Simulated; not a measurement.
# PaAs2, ωPBEh: a self-consistent calculation at fixed positions

Program: an electronic-structure code (development build), plane waves with its own PAW datasets. The cell is a known structure type with other elements put in, at an estimated volume. It was generated, and needn't be a real material.

## Input

Lengths are in Å, energies in eV and positions fractional. Keys for the starting density, mixing and convergence are left out.

```yaml
crystal:
  lattice:
    - [0.0, 3.360293, 3.360293]
    - [3.360293, 0.0, 3.360293]
    - [3.360293, 3.360293, 0.0]
  atoms:
    - { symbol: Pa, position: [0.0, 0.0, 0.0] }
    - { symbol: As, position: [0.25, 0.25, 0.25] }
    - { symbol: As, position: [0.75, 0.75, 0.75] }
kpoints:
  mp_grid: { grid: [3, 3, 3], shift: [0, 0, 0] }
magnetization:
  spin_polarized: false
scf:
  occupations: { method: fermi_dirac }
hamiltonian:
  pseudopotentials: { kind: paw }
  xc: wpbeh
basis:
  ecutwfc: 420
```

## Result

The hybrid ran on the mesh above. Its free energy and density were then corrected to a 5×5×5 mesh, by adding the change that a PBE run showed between the two meshes.

- Free energy: -23350.0228 eV per cell, -7783.3409 eV per atom (its zero depends on the PAW datasets)
- Valence electrons: 43
- k-points at the start of the run: 4
- Spin: not polarised

Electrons near each atom are the smooth valence density's integral over a sphere (radii in Å: Pa 1.40, As 1.40). The spheres may overlap, only waves up to 11 Å⁻¹ are summed, and the values aren't ionic charges.

| Atom | Electrons |
|---|---|
| Pa 1 | 9.63 |
| As 2 | 14.18 |
| As 3 | 14.18 |

Long-wave Fourier components of the smooth valence density, as its integral over the cell times exp(-iG·r), in electrons:

| h k l | d, Å | Re | Im |
|---|---|---|---|
| 0 0 1 | 3.880 | 6.70 | 0.00 |
| 0 1 0 | 3.880 | 6.70 | 0.00 |
| 1 0 0 | 3.880 | 6.70 | 0.00 |
| 1 1 1 | 3.880 | 6.70 | 0.00 |
| 0 1 1 | 3.360 | -16.1 | 0.00 |
| 1 0 1 | 3.360 | -16.1 | 0.00 |
| 1 1 0 | 3.360 | -16.1 | 0.00 |
| 0 1 -1 | 2.376 | 19.6 | 0.00 |
| 1 0 -1 | 2.376 | 19.6 | 0.00 |
| 1 1 2 | 2.376 | 19.6 | 0.00 |
| 1 2 1 | 2.376 | 19.6 | 0.00 |
| 1 -1 0 | 2.376 | 19.6 | 0.00 |
| 2 1 1 | 2.376 | 19.6 | 0.00 |
| 0 1 2 | 2.026 | 1.62 | 0.00 |

This state isn't known to be the ground state.
